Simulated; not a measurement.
# Bi2Mg2Sr, a composed functional: a self-consistent calculation at fixed positions

Program: an electronic-structure code (development build), plane waves with its own PAW datasets. The cell is a known structure type with other elements put in, then strained and with its atoms displaced. It was generated, and needn't be a real material.

## Input

Lengths are in Å, energies in eV and positions fractional. Keys for the starting density, mixing and convergence are left out.

```yaml
crystal:
  lattice:
    - [2.454165, 4.412906, 0.072726]
    - [-2.324982, 4.338322, -0.077304]
    - [0.253756, -0.004471, 8.35501]
  atoms:
    - { symbol: Bi, position: [0.359871, 0.372429, 0.279417] }
    - { symbol: Bi, position: [0.621502, 0.76119, 0.725054] }
    - { symbol: Mg, position: [0.386876, 0.247947, 0.614976] }
    - { symbol: Mg, position: [0.603742, 0.668941, 0.299386] }
    - { symbol: Sr, position: [0.944207, 0.047435, 0.012838] }
kpoints:
  mp_grid: { grid: [3, 3, 1], shift: [0, 0, 0] }
magnetization:
  spin_polarized: false
scf:
  occupations: { method: fermi_dirac }
hamiltonian:
  pseudopotentials: { kind: paw }
  xc:
    exchange: hjs_pbesol
    correlation: pbesol
    exx: { coeff: 0.27, omega: 0.166 }
basis:
  ecutwfc: 420
```

## Result

The hybrid ran on the mesh above. Its free energy and density were then corrected to a 4×4×2 mesh, by adding the change that a PBEsol run showed between the two meshes.

- Free energy: -31921.1692 eV per cell, -6384.2338 eV per atom (its zero depends on the PAW datasets)
- Valence electrons: 60
- k-points at the start of the run: 5
- Spin: not polarised

Electrons near each atom are the smooth valence density's integral over a sphere (radii in Å: Bi 1.40, Mg 1.40, Sr 1.40). The spheres may overlap, only waves up to 11 Å⁻¹ are summed, and the values aren't ionic charges.

| Atom | Electrons |
|---|---|
| Bi 1 | 13.13 |
| Bi 2 | 13.07 |
| Mg 3 | 9.13 |
| Mg 4 | 9.00 |
| Sr 5 | 7.94 |

Long-wave Fourier components of the smooth valence density, as its integral over the cell times exp(-iG·r), in electrons:

| h k l | d, Å | Re | Im |
|---|---|---|---|
| 0 0 1 | 8.343 | -5.88 | -3.20 |
| 1 1 0 | 4.374 | -9.37 | 1.96 |
| 1 0 0 | 4.243 | -21.1 | 0.96 |
| 0 0 2 | 4.171 | -19.4 | -3.77 |
| 0 1 0 | 4.136 | -4.35 | 0.14 |
| 1 1 -1 | 3.878 | 5.97 | 6.68 |
| 1 1 1 | 3.870 | 16.8 | -11.6 |
| 1 0 1 | 3.867 | 7.60 | 5.41 |
| 0 1 -1 | 3.789 | 13.1 | -8.97 |
| 1 0 -1 | 3.703 | 19.7 | 3.86 |
| 0 1 1 | 3.627 | 2.45 | 12.2 |
| 1 0 2 | 3.058 | 15.8 | -0.70 |
| 1 1 -2 | 3.022 | 6.38 | -0.56 |
| 0 1 -2 | 3.021 | 18.1 | -4.32 |

This state isn't known to be the ground state.
